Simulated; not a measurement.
# As6Tb8, a composed functional: a self-consistent calculation at fixed positions

Program: an electronic-structure code (development build), plane waves with its own PAW datasets. The cell is a known structure type with other elements put in, at an estimated volume. It was generated, and needn't be a real material.

## Input

Lengths are in Å, energies in eV and positions fractional. Keys for the starting density, mixing and convergence are left out.

```yaml
crystal:
  lattice:
    - [-4.380367, 4.380367, 4.380367]
    - [4.380367, -4.380367, 4.380367]
    - [4.380367, 4.380367, -4.380367]
  atoms:
    - { symbol: As, position: [0.25, 0.625, 0.375] }
    - { symbol: As, position: [0.375, 0.25, 0.625] }
    - { symbol: As, position: [0.75, 0.875, 0.125] }
    - { symbol: As, position: [0.125, 0.75, 0.875] }
    - { symbol: As, position: [0.625, 0.375, 0.25] }
    - { symbol: As, position: [0.875, 0.125, 0.75] }
    - { symbol: Tb, position: [0.148, 0.148, 0.148] }
    - { symbol: Tb, position: [0.852, 0.5, 0.0] }
    - { symbol: Tb, position: [0.5, 0.0, 0.352] }
    - { symbol: Tb, position: [0.0, 0.852, 0.5] }
    - { symbol: Tb, position: [0.352, 0.5, 0.0] }
    - { symbol: Tb, position: [0.648, 0.648, 0.648] }
    - { symbol: Tb, position: [0.0, 0.352, 0.5] }
    - { symbol: Tb, position: [0.5, 0.0, 0.852] }
kpoints:
  mp_grid: { grid: [3, 3, 3], shift: [0.0, 0.0, 0.0] }
magnetization:
  spin_polarized: false
scf:
  occupations: { method: cold, width: 0.1028 }
  lower_state_search: "off"
hamiltonian:
  pseudopotentials: { kind: paw }
  xc: { exchange: rpw86, correlation: vwn5 }
basis:
  ecutwfc: 420
```

## Result

- Free energy: -110207.6237 eV per cell, -7871.9731 eV per atom (its zero depends on the PAW datasets)
- Energy extrapolated to zero smearing: -110207.5166 eV per cell
- Valence electrons: 242
- k-points at the start of the run: 4
- Spin: not polarised

Electrons near each atom are the smooth valence density's integral over a sphere (radii in Å: As 1.40, Tb 1.40). The spheres may overlap, only waves up to 11 Å⁻¹ are summed, and the values aren't ionic charges.

| Atom | Electrons |
|---|---|
| As 1 | 14.36 |
| As 2 | 14.36 |
| As 3 | 14.36 |
| As 4 | 14.36 |
| As 5 | 14.36 |
| As 6 | 14.36 |
| Tb 7 | 16.95 |
| Tb 8 | 16.95 |
| Tb 9 | 16.95 |
| Tb 10 | 16.95 |
| Tb 11 | 16.95 |
| Tb 12 | 16.95 |
| Tb 13 | 16.95 |
| Tb 14 | 16.95 |

Long-wave Fourier components of the smooth valence density, as its integral over the cell times exp(-iG·r), in electrons:

| h k l | d, Å | Re | Im |
|---|---|---|---|
| 0 1 1 | 3.577 | -11.1 | 6.91 |
| 0 1 -2 | 3.577 | -11.1 | 6.91 |
| 0 2 -1 | 3.577 | 11.1 | 6.91 |
| 1 0 1 | 3.577 | -11.1 | 6.91 |
| 1 0 -2 | 3.577 | 11.1 | -6.91 |
| 1 1 0 | 3.577 | -11.1 | 6.91 |
| 1 1 -2 | 3.577 | 11.1 | -6.91 |
| 1 -2 0 | 3.577 | -11.1 | 6.91 |
| 1 -2 1 | 3.577 | 11.1 | -6.91 |
| 2 0 -1 | 3.577 | -11.1 | -6.91 |
| 2 -1 0 | 3.577 | 11.1 | 6.91 |
| 2 -1 -1 | 3.577 | 11.1 | 6.91 |
| 0 0 2 | 3.097 | 13.4 | 0.00 |
| 0 2 0 | 3.097 | 13.4 | 0.00 |

This state isn't known to be the ground state.
